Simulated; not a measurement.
# AgI, PBE: a self-consistent calculation at fixed positions

Program: an electronic-structure code (development build), plane waves with its own PAW datasets. The cell is a crystal's, with a point defect. It was generated, and needn't be a real material.

## Input

Lengths are in Å, energies in eV and positions fractional. Keys for the starting density, mixing and convergence are left out.

```yaml
crystal:
  lattice:
    - [3.72891, 0.027491, 0.045917]
    - [0.027491, 3.724552, -0.01314]
    - [0.045917, -0.01314, 3.779745]
  atoms:
    - { symbol: Ag, position: [0.002283, 0.012586, 0.992754] }
    - { symbol: I, position: [0.50612, 0.506986, 0.492898] }
kpoints:
  mp_grid: { grid: [5, 5, 5], shift: [0.0, 0.5, 0.0] }
magnetization:
  spin_polarized: false
scf:
  occupations: { method: fermi_dirac }
  lower_state_search: "off"
hamiltonian:
  pseudopotentials: { kind: paw }
  xc: pbe
basis:
  ecutwfc: 420
```

## Result

- Free energy: -15103.1665 eV per cell, -7551.5832 eV per atom (its zero depends on the PAW datasets)
- Energy extrapolated to zero smearing: -15103.1634 eV per cell
- Valence electrons: 36
- k-points at the start of the run: 63
- Spin: not polarised

Electrons near each atom are the smooth valence density's integral over a sphere (radii in Å: Ag 1.40, I 1.40). The spheres may overlap, only waves up to 11 Å⁻¹ are summed, and the values aren't ionic charges.

| Atom | Electrons |
|---|---|
| Ag 1 | 17.78 |
| I 2 | 15.09 |

Long-wave Fourier components of the smooth valence density, as its integral over the cell times exp(-iG·r), in electrons:

| h k l | d, Å | Re | Im |
|---|---|---|---|
| 0 0 1 | 3.779 | 2.46 | 0.12 |
| 1 0 0 | 3.728 | 2.48 | 0.25 |
| 0 1 0 | 3.724 | 2.44 | -0.62 |
| 1 0 1 | 2.687 | 20.7 | 0.42 |
| 0 1 -1 | 2.662 | 20.4 | -2.23 |
| 1 1 0 | 2.655 | 20.4 | -1.81 |
| 0 1 1 | 2.643 | 20.4 | -0.38 |
| 1 0 -1 | 2.622 | 20.2 | -1.42 |
| 1 -1 0 | 2.615 | 20.2 | 0.78 |
| 1 1 1 | 2.185 | 2.22 | -0.18 |
| 1 -1 1 | 2.173 | 2.16 | 0.67 |
| 1 1 -1 | 2.160 | 2.16 | -0.39 |
| 1 -1 -1 | 2.128 | 2.15 | 0.45 |
| 0 0 2 | 1.889 | 13.7 | 1.24 |

This state isn't known to be the ground state.
